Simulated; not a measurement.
# InTm2, PBE: a self-consistent calculation at fixed positions

Program: an electronic-structure code (development build), plane waves with its own PAW datasets. The system is an isolated atom, molecule or cluster in a periodic box.

## Input

Lengths are in Å, energies in eV and positions fractional. Keys for the starting density, mixing and convergence are left out.

```yaml
crystal:
  lattice:
    - [15.355061, 0.0, 0.0]
    - [0.0, 15.355061, 0.0]
    - [0.0, 0.0, 15.355061]
  atoms:
    - { symbol: In, position: [0.5, 0.5, 0.5] }
    - { symbol: Tm, position: [0.355322628, 0.5, 0.355322628], spin: 2 }
    - { symbol: Tm, position: [0.355322628, 0.644677372, 0.5], spin: 2 }
kpoints:
  mp_grid: { grid: [1, 1, 1], shift: [0.0, 0.0, 0.0] }
magnetization:
  spin_polarized: true
scf:
  occupations: { method: fermi_dirac }
hamiltonian:
  pseudopotentials: { kind: paw }
  xc: pbe
basis:
  ecutwfc: 420
```

## Result

- Free energy: -31416.6484 eV per cell, -10472.2161 eV per atom (its zero depends on the PAW datasets)
- Energy extrapolated to zero smearing: -31416.4108 eV per cell
- Valence electrons: 59
- k-points at the start of the run: 1
- Spin: collinear
- Total spin moment of the cell: about 1.0 μB

Electrons near each atom are the smooth valence density's integral over a sphere (radii in Å: In 1.40, Tm 1.40). The spheres may overlap, only waves up to 11 Å⁻¹ are summed, and the values aren't ionic charges. The spin moments are the program's own, from other spheres that don't overlap.

| Atom | Electrons | Spin moment, μB |
|---|---|---|
| In 1 | 11.35 | -0.21 |
| Tm 2 | 20.81 | 1.02 |
| Tm 3 | 20.81 | 1.02 |

Long-wave Fourier components of the smooth valence density, as its integral over the cell times exp(-iG·r), in electrons:

| h k l | d, Å | Re | Im |
|---|---|---|---|
| 0 0 1 | 15.355 | -49.1 | -17.7 |
| 0 1 0 | 15.355 | -49.1 | 17.7 |
| 1 0 0 | 15.355 | -40.4 | -35.4 |
| 0 1 1 | 10.858 | 39.6 | 0.00 |
| 0 1 -1 | 10.858 | 39.5 | -34.7 |
| 1 0 1 | 10.858 | 20.7 | 38.7 |
| 1 0 -1 | 10.858 | 48.0 | 17.4 |
| 1 1 0 | 10.858 | 48.0 | 17.4 |
| 1 -1 0 | 10.858 | 20.7 | 38.7 |
| 1 1 1 | 8.865 | -28.5 | -21.1 |
| 1 1 -1 | 8.865 | -55.3 | 0.00 |
| 1 -1 1 | 8.865 | -1.72 | -41.9 |
| 1 -1 -1 | 8.865 | -28.5 | -21.1 |
| 0 0 2 | 7.678 | 27.9 | 20.7 |

This state isn't known to be the ground state.
